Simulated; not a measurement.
# KHoS2, a composed functional: a self-consistent calculation at fixed positions

Program: an electronic-structure code (development build), plane waves with its own PAW datasets. The cell is a known structure type with other elements put in, at an estimated volume. It was generated, and needn't be a real material.

## Input

Lengths are in Å, energies in eV and positions fractional. Keys for the starting density, mixing and convergence are left out.

```yaml
crystal:
  lattice:
    - [1.99451048, 3.45458399, 0.0]
    - [-1.99451048, 3.45458399, 0.0]
    - [0.0, -2.30305632, 7.14780799]
  atoms:
    - { symbol: K, position: [0.0, 0.0, 0.0] }
    - { symbol: Ho, position: [0.5, 0.5, 0.5], spin: 4.0 }
    - { symbol: S, position: [0.2416, 0.2416, 0.7248] }
    - { symbol: S, position: [0.7584, 0.7584, 0.2752] }
kpoints:
  mp_grid: { grid: [3, 3, 2], shift: [0, 0, 0] }
magnetization:
  spin_polarized: true
scf:
  occupations: { method: cold, width: 0.0234 }
hamiltonian:
  pseudopotentials: { kind: paw }
  xc:
    exchange: hjs_pbesol
    correlation: pbesol
    exx: { coeff: 0.23, omega: 0.264 }
basis:
  ecutwfc: 420
```

## Result

The hybrid ran on the mesh above. Its free energy and density were then corrected to a 5×5×3 mesh, by adding the change that a PBEsol run showed between the two meshes.

- Free energy: -14545.7658 eV per cell, -3636.4415 eV per atom (its zero depends on the PAW datasets)
- Valence electrons: 42
- Spin: collinear
- Total spin moment of the cell: about 4.0 μB

Electrons near each atom are the smooth valence density's integral over a sphere (radii in Å: K 1.40, Ho 1.40, S 1.32). The spheres may overlap, only waves up to 11 Å⁻¹ are summed, and the values aren't ionic charges. The spin moments are the program's own, from other spheres that don't overlap.

| Atom | Electrons | Spin moment, μB |
|---|---|---|
| K 1 | 7.91 | 0.00 |
| Ho 2 | 18.62 | 3.99 |
| S 3 | 5.38 | -0.01 |
| S 4 | 5.38 | -0.01 |

Long-wave Fourier components of the smooth valence density, as its integral over the cell times exp(-iG·r), in electrons:

| h k l | d, Å | Re | Im |
|---|---|---|---|
| 0 0 1 | 7.148 | -12.7 | 0.00 |
| 0 0 2 | 3.574 | 14.0 | 0.00 |
| 0 1 0 | 3.411 | -8.45 | 0.00 |
| 1 0 0 | 3.411 | -8.45 | 0.00 |
| 1 1 -1 | 3.411 | -8.45 | 0.00 |
| 0 1 -1 | 3.288 | 13.4 | 0.00 |
| 1 0 -1 | 3.288 | 13.4 | 0.00 |
| 1 1 0 | 3.288 | 13.4 | 0.00 |
| 0 1 1 | 2.904 | 22.9 | 0.00 |
| 1 0 1 | 2.904 | 22.9 | 0.00 |
| 1 1 -2 | 2.904 | 22.9 | 0.00 |
| 0 1 -2 | 2.690 | -6.64 | 0.00 |
| 1 0 -2 | 2.690 | -6.64 | 0.00 |
| 1 1 1 | 2.690 | -6.64 | 0.00 |

This state isn't known to be the ground state. An open f shell has many self-consistent states, and a run often ends in a higher one.
